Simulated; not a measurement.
# Nd2Fe2Si4, r2SCAN: a self-consistent calculation at fixed positions

Program: an electronic-structure code (development build), plane waves with its own PAW datasets. The cell is a slab in vacuum. It was generated, and needn't be a real material.

## Input

Lengths are in Å, energies in eV and positions fractional. Keys for the starting density, mixing and convergence are left out.

```yaml
crystal:
  lattice:
    - [4.087841, 0.0, 0.0]
    - [0.090842, 4.072643, 0.0]
    - [0.0, 0.0, 20.284655]
  atoms:
    - { symbol: Nd, position: [0.769148, 0.445472, 0.32454] }
    - { symbol: Nd, position: [0.243488, 0.987283, 0.090521] }
    - { symbol: Fe, position: [0.753308, 0.01894, 0.215757] }
    - { symbol: Fe, position: [0.202713, 0.474593, 0.211137] }
    - { symbol: Si, position: [0.745271, 0.547547, 0.027708] }
    - { symbol: Si, position: [0.238311, 0.039212, 0.396314] }
    - { symbol: Si, position: [0.751122, 0.471221, 0.148844] }
    - { symbol: Si, position: [0.246294, 0.976979, 0.263886] }
kpoints:
  mp_grid: { grid: [5, 5, 1], shift: [0.0, 0.5, 0.0] }
magnetization:
  spin_polarized: false
scf:
  occupations: { method: fermi_dirac }
  lower_state_search: standard
hamiltonian:
  pseudopotentials: { kind: paw }
  xc: r2scan
basis:
  ecutwfc: 500
```

## Result

- Free energy: -26212.8550 eV per cell, -3276.6069 eV per atom (its zero depends on the PAW datasets)
- Valence electrons: 76
- Spin: not polarised

Electrons near each atom are the smooth valence density's integral over a sphere (radii in Å: Nd 1.40, Fe 1.40, Si 1.40). The spheres may overlap, only waves up to 11 Å⁻¹ are summed, and the values aren't ionic charges.

| Atom | Electrons |
|---|---|
| Nd 1 | 11.53 |
| Nd 2 | 11.49 |
| Fe 3 | 16.08 |
| Fe 4 | 16.07 |
| Si 5 | 3.04 |
| Si 6 | 2.91 |
| Si 7 | 3.69 |
| Si 8 | 3.84 |

Long-wave Fourier components of the smooth valence density, as the integral over the cell of the density times exp(-iG·r), in electrons:

| h k l | d, Å | Re | Im |
|---|---|---|---|
| 0 0 1 | 20.285 | 15.3 | -60.5 |
| 0 0 2 | 10.142 | -30.3 | -15.6 |
| 0 0 3 | 6.762 | -7.28 | 10.9 |
| 0 0 4 | 5.071 | 7.45 | 4.88 |
| 1 0 0 | 4.087 | 5.81 | 0.59 |
| 0 1 0 | 4.073 | 0.55 | -5.98 |
| 0 0 5 | 4.057 | 11.4 | -8.38 |
| 1 0 1 | 4.006 | 3.14 | -12.0 |
| 1 0 -1 | 4.006 | -1.84 | -1.36 |
| 0 1 1 | 3.993 | -0.05 | 3.09 |
| 0 1 -1 | 3.993 | 12.0 | 0.50 |
| 1 0 2 | 3.791 | -14.4 | -7.97 |
| 1 0 -2 | 3.791 | 6.10 | -5.48 |
| 0 1 2 | 3.779 | 6.84 | -3.47 |

This state isn't known to be the ground state. Spin polarisation was switched off, and a magnetic state may lie much lower.
